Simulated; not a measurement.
# Pt2Li4, a composed functional: a self-consistent calculation at fixed positions

Program: an electronic-structure code (development build), plane waves with its own PAW datasets. The cell is a known structure type with other elements put in, at an estimated volume, with no exact symmetry. It was generated, and needn't be a real material.

## Input

Lengths are in Å, energies in eV and positions fractional. Keys for the starting density, mixing and convergence are left out.

```yaml
crystal:
  lattice:
    - [2.13447017, 3.77486015, 0.01253796]
    - [-2.19579215, 3.81946754, 2.69433799]
    - [2.24049487, -3.82687049, 2.73958462]
  atoms:
    - { symbol: Pt, position: [0.994142, 0.000297, 0.985127] }
    - { symbol: Pt, position: [0.021798, 0.503372, 0.487976] }
    - { symbol: Li, position: [0.310838, 0.345145, 0.011914] }
    - { symbol: Li, position: [0.323142, 0.92728, 0.537122] }
    - { symbol: Li, position: [0.670889, 0.148938, 0.386751] }
    - { symbol: Li, position: [0.613398, 0.627272, 0.872709] }
kpoints:
  mp_grid: { grid: [5, 4, 4], shift: [0.5, 0.0, 0.5] }
magnetization:
  spin_polarized: false
scf:
  occupations: { method: fermi_dirac, width: 0.0404 }
  lower_state_search: "off"
hamiltonian:
  pseudopotentials: { kind: paw }
  xc: { exchange: r2scan, correlation: pbe }
basis:
  ecutwfc: 500
```

## Result

- Free energy: -25892.6253 eV per cell, -4315.4375 eV per atom (its zero depends on the PAW datasets)
- Energy extrapolated to zero smearing: -25892.6207 eV per cell
- Valence electrons: 48
- k-points at the start of the run: 40
- Spin: not polarised

Electrons near each atom are the smooth valence density's integral over a sphere (radii in Å: Pt 1.40, Li 1.40). The spheres may overlap, only waves up to 11 Å⁻¹ are summed, and the values aren't ionic charges.

| Atom | Electrons |
|---|---|
| Pt 1 | 16.98 |
| Pt 2 | 16.97 |
| Li 3 | 2.81 |
| Li 4 | 2.77 |
| Li 5 | 2.85 |
| Li 6 | 2.81 |

Long-wave Fourier components of the smooth valence density, as its integral over the cell times exp(-iG·r), in electrons:

| h k l | d, Å | Re | Im |
|---|---|---|---|
| 0 0 1 | 4.457 | -0.10 | 0.77 |
| 0 1 0 | 4.393 | 0.52 | -0.83 |
| 0 1 -1 | 3.812 | 23.7 | -1.41 |
| 1 1 -1 | 3.798 | 20.7 | -2.49 |
| 1 0 0 | 3.740 | 21.5 | -1.94 |
| 1 1 0 | 3.399 | -0.01 | 1.82 |
| 1 0 -1 | 3.379 | -0.43 | 1.99 |
| 0 1 1 | 2.717 | 13.5 | 0.06 |
| 1 1 -2 | 2.559 | -0.16 | 0.57 |
| 1 2 -1 | 2.542 | 1.11 | 4.03 |
| 1 0 1 | 2.532 | 0.17 | 0.78 |
| 1 -1 0 | 2.500 | 0.37 | 1.14 |
| 0 1 -2 | 2.316 | 0.28 | -0.39 |
| 0 2 -1 | 2.289 | -1.15 | -0.12 |

This state isn't known to be the ground state.
